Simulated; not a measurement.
# P8Ge4, PBE: a self-consistent calculation at fixed positions

Program: an electronic-structure code (development build), plane waves with its own PAW datasets. The cell is disordered. It was generated, and needn't be a real material.

## Input

Lengths are in Å, energies in eV and positions fractional. Keys for the starting density, mixing and convergence are left out.

```yaml
crystal:
  lattice:
    - [6.087549, 0.383838, -0.464222]
    - [-0.164068, 5.218743, -0.8037]
    - [-0.875925, -0.738249, 6.57548]
  atoms:
    - { symbol: P, position: [0.556867, 0.878924, 0.335375] }
    - { symbol: P, position: [0.006749, 0.156648, 0.75774] }
    - { symbol: P, position: [0.959784, 0.002496, 0.361882] }
    - { symbol: P, position: [0.504051, 0.850725, 0.693386] }
    - { symbol: P, position: [0.644155, 0.178727, 0.12222] }
    - { symbol: P, position: [0.187312, 0.617382, 0.761799] }
    - { symbol: P, position: [0.289979, 0.510107, 0.114994] }
    - { symbol: P, position: [0.249939, 0.01702, 0.063981] }
    - { symbol: Ge, position: [0.866045, 0.774158, 0.95938] }
    - { symbol: Ge, position: [0.6092, 0.348058, 0.787698] }
    - { symbol: Ge, position: [0.773185, 0.506643, 0.490858] }
    - { symbol: Ge, position: [0.301391, 0.317724, 0.436813] }
kpoints:
  mp_grid: { grid: [3, 4, 3], shift: [0.0, 0.5, 0.5] }
magnetization:
  spin_polarized: false
scf:
  occupations: { method: fermi_dirac }
  lower_state_search: "off"
hamiltonian:
  pseudopotentials: { kind: paw }
  xc: pbe
basis:
  ecutwfc: 420
```

## Result

- Free energy: -23218.7900 eV per cell, -1934.8992 eV per atom (its zero depends on the PAW datasets)
- Energy extrapolated to zero smearing: -23218.7045 eV per cell
- Valence electrons: 96
- k-points at the start of the run: 18
- Spin: not polarised

Electrons near each atom are the smooth valence density's integral over a sphere (radii in Å: P 1.39, Ge 1.40). The spheres may overlap, only waves up to 11 Å⁻¹ are summed, and the values aren't ionic charges.

| Atom | Electrons |
|---|---|
| P 1 | 4.50 |
| P 2 | 4.34 |
| P 3 | 4.42 |
| P 4 | 4.43 |
| P 5 | 4.55 |
| P 6 | 4.53 |
| P 7 | 4.41 |
| P 8 | 4.65 |
| Ge 9 | 12.93 |
| Ge 10 | 12.94 |
| Ge 11 | 12.78 |
| Ge 12 | 12.92 |

Long-wave Fourier components of the smooth valence density, as its integral over the cell times exp(-iG·r), in electrons:

| h k l | d, Å | Re | Im |
|---|---|---|---|
| 0 0 1 | 6.312 | -5.11 | 8.13 |
| 1 0 0 | 5.977 | -5.18 | 11.9 |
| 0 1 0 | 5.108 | -13.2 | -7.07 |
| 1 0 -1 | 4.877 | 16.1 | 5.84 |
| 0 1 -1 | 4.574 | 13.4 | 20.8 |
| 1 0 1 | 3.949 | -3.95 | 2.09 |
| 1 -1 0 | 3.907 | 15.3 | -18.6 |
| 1 1 -1 | 3.906 | 5.67 | 3.52 |
| 1 1 0 | 3.860 | -3.92 | 8.00 |
| 0 1 1 | 3.556 | 13.3 | 7.65 |
| 1 -1 1 | 3.409 | 7.42 | -5.14 |
| 1 -1 -1 | 3.241 | -10.7 | 2.74 |
| 0 0 2 | 3.156 | 11.7 | 15.1 |
| 1 0 -2 | 3.067 | 14.1 | 2.84 |

This state isn't known to be the ground state.
